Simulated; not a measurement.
# YOs2Si2, PBE: a self-consistent calculation at fixed positions

Program: an electronic-structure code (development build), plane waves with its own PAW datasets. The cell is strained, with displaced atoms. It was generated, and needn't be a real material.

## Input

Lengths are in Å, energies in eV and positions fractional. Keys for the starting density, mixing and convergence are left out.

```yaml
crystal:
  lattice:
    - [-0.040335, 4.241232, -0.008761]
    - [4.178272, -0.040335, 0.085902]
    - [1.968318, 2.110713, -4.9722]
  atoms:
    - { symbol: "Y", position: [0.028484, 0.013948, 0.007699] }
    - { symbol: Os, position: [0.788983, 0.23714, 0.527725] }
    - { symbol: Os, position: [0.278333, 0.767449, 0.457836] }
    - { symbol: Si, position: [0.340127, 0.394516, 0.297595] }
    - { symbol: Si, position: [0.623847, 0.633455, 0.736085] }
kpoints:
  mp_grid: { grid: [5, 5, 4], shift: [0.5, 0.5, 0.0] }
magnetization:
  spin_polarized: false
scf:
  occupations: { method: fermi_dirac, width: 0.1014 }
hamiltonian:
  pseudopotentials: { kind: paw }
  xc: pbe
basis:
  ecutwfc: 420
```

## Result

- Free energy: -27890.9029 eV per cell, -5578.1806 eV per atom (its zero depends on the PAW datasets)
- Energy extrapolated to zero smearing: -27890.8659 eV per cell
- Valence electrons: 51
- k-points at the start of the run: 51
- Spin: not polarised

Electrons near each atom are the smooth valence density's integral over a sphere (radii in Å: Y 1.40, Os 1.40, Si 1.40). The spheres may overlap, only waves up to 11 Å⁻¹ are summed, and the values aren't ionic charges.

| Atom | Electrons |
|---|---|
| Y 1 | 8.80 |
| Os 2 | 15.20 |
| Os 3 | 15.26 |
| Si 4 | 4.72 |
| Si 5 | 3.87 |

Long-wave Fourier components of the smooth valence density, as its integral over the cell times exp(-iG·r), in electrons:

| h k l | d, Å | Re | Im |
|---|---|---|---|
| 0 0 1 | 5.008 | -18.2 | -1.47 |
| 0 1 0 | 3.910 | 6.17 | -0.38 |
| 1 0 1 | 3.910 | -1.56 | -0.59 |
| 1 0 0 | 3.900 | 5.00 | -1.66 |
| 0 1 1 | 3.799 | 7.55 | -0.44 |
| 1 -1 0 | 3.004 | -10.5 | 3.65 |
| 1 1 1 | 2.947 | -10.5 | 1.44 |
| 0 1 -1 | 2.661 | 0.80 | 0.10 |
| 1 0 2 | 2.628 | 12.6 | -2.20 |
| 1 0 -1 | 2.619 | 8.33 | -1.01 |
| 1 -1 1 | 2.613 | 18.7 | -2.88 |
| 1 1 0 | 2.570 | 18.8 | -4.51 |
| 0 1 2 | 2.557 | 0.17 | -1.57 |
| 1 -1 -1 | 2.541 | 18.2 | -3.97 |

This state isn't known to be the ground state.
